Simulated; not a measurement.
# Pb2Ti2O6, PBE +U: a self-consistent calculation at fixed positions

Program: an electronic-structure code (development build), plane waves with its own PAW datasets. The cell matches entry 2107525 of the Crystallography Open Database, at 0.974 times its volume per atom.

## Input

Lengths are in Å, energies in eV and positions fractional. Keys for the starting density, mixing and convergence are left out.

```yaml
crystal:
  lattice:
    - [3.89894516, 0.0, 0.0]
    - [0.0, 7.79789031, 0.0]
    - [0.0, 0.0, 4.03215094]
  atoms:
    - { symbol: Pb, position: [0.0, 0.0, 0.0] }
    - { symbol: Pb, position: [0.0, 0.5, 0.0] }
    - { symbol: Ti, position: [0.5, 0.25, 0.5284] }
    - { symbol: Ti, position: [0.5, 0.75, 0.5284] }
    - { symbol: O, position: [0.5, 0.25, 0.084] }
    - { symbol: O, position: [0.5, 0.75, 0.084] }
    - { symbol: O, position: [0.5, 0.0, 0.582] }
    - { symbol: O, position: [0.5, 0.5, 0.582] }
    - { symbol: O, position: [0.0, 0.25, 0.582] }
    - { symbol: O, position: [0.0, 0.75, 0.582] }
kpoints:
  mp_grid: { grid: [5, 3, 5], shift: [0.5, 0.0, 0.0] }
magnetization:
  spin_polarized: true
scf:
  occupations: { method: fermi_dirac }
hamiltonian:
  pseudopotentials: { kind: paw }
  xc: pbe
  hubbard:
    projectors: all-electron-ortho-atomic
    sites: [{ species: Ti, l: d, u_eff: 4.82 }]
basis:
  ecutwfc: 420
```

## Result

- Free energy: -32216.5160 eV per cell, -3221.6516 eV per atom (its zero depends on the PAW datasets)
- Energy extrapolated to zero smearing: -32216.5160 eV per cell
- Valence electrons: 88
- k-points at the start of the run: 18
- Spin: collinear, with every site's spin moment under 0.01 μB

Electrons near each atom are the smooth valence density's integral over a sphere (radii in Å: Pb 1.40, Ti 1.40, O 0.95). The spheres may overlap, only waves up to 11 Å⁻¹ are summed, and the values aren't ionic charges.

| Atom | Electrons |
|---|---|
| Pb 1 | 11.84 |
| Pb 2 | 11.84 |
| Ti 3 | 12.00 |
| Ti 4 | 12.00 |
| O 5 | 5.74 |
| O 6 | 5.74 |
| O 7 | 5.74 |
| O 8 | 5.74 |
| O 9 | 5.74 |
| O 10 | 5.74 |

Long-wave Fourier components of the smooth valence density, as its integral over the cell times exp(-iG·r), in electrons:

| h k l | d, Å | Re | Im |
|---|---|---|---|
| 0 0 1 | 4.032 | -7.05 | 7.93 |
| 1 0 0 | 3.899 | -8.54 | 0.00 |
| 0 2 0 | 3.899 | -8.54 | 0.00 |
| 1 0 1 | 2.803 | 19.7 | 1.97 |
| 1 0 -1 | 2.803 | 19.7 | -1.97 |
| 0 2 1 | 2.803 | 19.7 | 1.97 |
| 0 2 -1 | 2.803 | 19.7 | -1.97 |
| 1 2 0 | 2.757 | 18.3 | 0.00 |
| 1 -2 0 | 2.757 | 18.3 | 0.00 |
| 1 2 1 | 2.276 | 18.4 | -8.81 |
| 1 2 -1 | 2.276 | 18.4 | 8.81 |
| 1 -2 1 | 2.276 | 18.4 | -8.81 |
| 1 -2 -1 | 2.276 | 18.4 | 8.81 |
| 0 0 2 | 2.016 | 27.0 | -19.4 |

This state isn't known to be the ground state.
